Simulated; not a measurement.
# PtCoF6, PBE +U: a self-consistent calculation at fixed positions

Program: an electronic-structure code (development build), plane waves with its own PAW datasets. The cell is strained, with displaced atoms. It was generated, and needn't be a real material. It carries a charge of +1 e.

## Input

Lengths are in Å, energies in eV and positions fractional. Keys for the starting density, mixing and convergence are left out.

```yaml
crystal:
  lattice:
    - [4.962742, -0.002145, -0.041957]
    - [-2.483229, 4.31234, 0.011514]
    - [-0.03739, -2.884237, 4.575395]
  atoms:
    - { symbol: Pt, position: [0.00591, 0.04239, 0.012946] }
    - { symbol: Co, position: [0.459418, 0.938655, 0.53416] }
    - { symbol: F, position: [0.267111, 0.917662, 0.734979] }
    - { symbol: F, position: [0.894273, 0.132727, 0.754889] }
    - { symbol: F, position: [0.694088, 0.523931, 0.78279] }
    - { symbol: F, position: [0.750797, 0.119899, 0.270681] }
    - { symbol: F, position: [0.184651, 0.876036, 0.268827] }
    - { symbol: F, position: [0.320608, 0.44096, 0.218721] }
kpoints:
  mp_grid: { grid: [5, 5, 4], shift: [0.5, 0.5, 0.5] }
magnetization:
  spin_polarized: true
scf:
  occupations: { method: fermi_dirac, width: 0.0225 }
hamiltonian:
  pseudopotentials: { kind: paw }
  xc: pbe
  hubbard:
    projectors: all-electron-ortho-atomic
    sites: [{ species: Co, l: d, u_eff: 4.74 }]
total_charge: 1
basis:
  ecutwfc: 420
```

## Result

- Free energy: -22491.5331 eV per cell, -2811.4416 eV per atom (its zero depends on the PAW datasets)
- Energy extrapolated to zero smearing: -22491.5330 eV per cell
- Valence electrons: 76
- k-points at the start of the run: 50
- Spin: collinear
- Total spin moment of the cell: about 4.0 μB

Electrons near each atom are the smooth valence density's integral over a sphere (radii in Å: Pt 1.40, Co 1.39, F 0.96). The spheres may overlap, only waves up to 11 Å⁻¹ are summed, and the values aren't ionic charges. The spin moments are the program's own, from other spheres that don't overlap.

| Atom | Electrons | Spin moment, μB |
|---|---|---|
| Pt 1 | 18.62 | 0.10 |
| Co 2 | 18.71 | 2.50 |
| F 3 | 7.07 | 0.20 |
| F 4 | 6.78 | 0.06 |
| F 5 | 6.74 | 0.07 |
| F 6 | 6.66 | 0.04 |
| F 7 | 6.70 | 0.09 |
| F 8 | 7.18 | 0.10 |

Eigenvalues of the Hubbard occupation matrices (spin up; spin down):

- Co 2 3d: 0.96 0.99 0.99 0.99 1.00; 0.14 0.19 0.25 0.34 0.99

Long-wave Fourier components of the smooth valence density, as the integral over the cell of the density times exp(-iG·r), in electrons:

| h k l | d, Å | Re | Im |
|---|---|---|---|
| 0 0 1 | 4.569 | 0.39 | 1.94 |
| 1 -1 0 | 4.120 | -3.07 | 3.37 |
| 0 1 -1 | 4.118 | -0.99 | -11.0 |
| 1 0 0 | 4.082 | 1.60 | -5.43 |
| 1 0 -1 | 3.670 | 31.1 | 5.16 |
| 0 1 0 | 3.642 | 30.1 | -0.75 |
| 1 -1 1 | 3.624 | 33.6 | -0.43 |
| 1 -1 -1 | 2.697 | 16.9 | 2.88 |
| 0 1 -2 | 2.688 | 11.8 | 8.69 |
| 1 0 1 | 2.658 | 13.0 | 1.79 |
| 1 -2 1 | 2.488 | 7.52 | 0.03 |
| 1 1 -1 | 2.486 | -1.17 | 7.12 |
| 2 -1 0 | 2.481 | 9.54 | 5.93 |
| 1 0 -2 | 2.329 | 2.69 | -5.51 |

This state isn't known to be the ground state.
